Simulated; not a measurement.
# Ge2HgCs4, a composed functional: a self-consistent calculation at fixed positions

Program: an electronic-structure code (development build), plane waves with its own PAW datasets. The cell is a known structure type with other elements put in, at an estimated volume. It was generated, and needn't be a real material.

## Input

Lengths are in Å, energies in eV and positions fractional. Keys for the starting density, mixing and convergence are left out.

```yaml
crystal:
  lattice:
    - [0.0, 6.340375, 0.0]
    - [6.340375, 0.0, 0.0]
    - [3.170187, 3.170187, -6.33935]
  atoms:
    - { symbol: Ge, position: [0.75, 0.25, 0.5] }
    - { symbol: Hg, position: [0.0, 0.0, 0.0] }
    - { symbol: Cs, position: [0.365, 0.405, 0.73] }
    - { symbol: Cs, position: [0.595, 0.095, 0.27] }
    - { symbol: Cs, position: [0.905, 0.865, 0.73] }
    - { symbol: Cs, position: [0.135, 0.635, 0.27] }
    - { symbol: Ge, position: [0.5, 0.5, 0.0] }
kpoints:
  mp_grid: { grid: [2, 2, 2], shift: [0, 0, 0] }
magnetization:
  spin_polarized: false
scf:
  occupations: { method: cold, width: 0.0915 }
hamiltonian:
  pseudopotentials: { kind: paw }
  xc:
    exchange: pbe
    correlation: pbe
    exx: { coeff: 0.458, omega: 0.192 }
basis:
  ecutwfc: 420
```

## Result

The hybrid ran on the mesh above. Its free energy and density were then corrected to a 3×3×3 mesh, by adding the change that a PBE run showed between the two meshes.

- Free energy: -45119.9944 eV per cell, -6445.7135 eV per atom (its zero depends on the PAW datasets)
- Valence electrons: 84
- k-points at the start of the run: 4
- Spin: not polarised

Electrons near each atom are the smooth valence density's integral over a sphere (radii in Å: Ge 1.40, Hg 1.40, Cs 1.40). The spheres may overlap, only waves up to 11 Å⁻¹ are summed, and the values aren't ionic charges.

| Atom | Electrons |
|---|---|
| Ge 1 | 12.88 |
| Hg 2 | 18.84 |
| Cs 3 | 6.82 |
| Cs 4 | 6.82 |
| Cs 5 | 6.82 |
| Cs 6 | 6.82 |
| Ge 7 | 12.88 |

Long-wave Fourier components of the smooth valence density, as its integral over the cell times exp(-iG·r), in electrons:

| h k l | d, Å | Re | Im |
|---|---|---|---|
| 0 0 1 | 6.339 | 14.5 | 0.00 |
| 0 1 0 | 5.671 | 4.77 | -10.2 |
| 0 1 1 | 5.671 | 4.77 | 10.2 |
| 1 0 0 | 5.671 | 4.77 | 10.2 |
| 1 0 1 | 5.671 | 4.77 | -10.2 |
| 1 -1 0 | 4.483 | 15.8 | 0.00 |
| 1 1 1 | 4.483 | 15.8 | 0.00 |
| 1 1 2 | 3.660 | 36.0 | -15.9 |
| 1 1 0 | 3.660 | 36.0 | 15.9 |
| 1 -1 1 | 3.660 | 36.0 | 15.9 |
| 1 -1 -1 | 3.660 | 36.0 | -15.9 |
| 0 1 2 | 3.517 | 3.62 | -11.7 |
| 0 1 -1 | 3.517 | 3.62 | 11.7 |
| 1 0 2 | 3.517 | 3.62 | 11.7 |

This state isn't known to be the ground state.
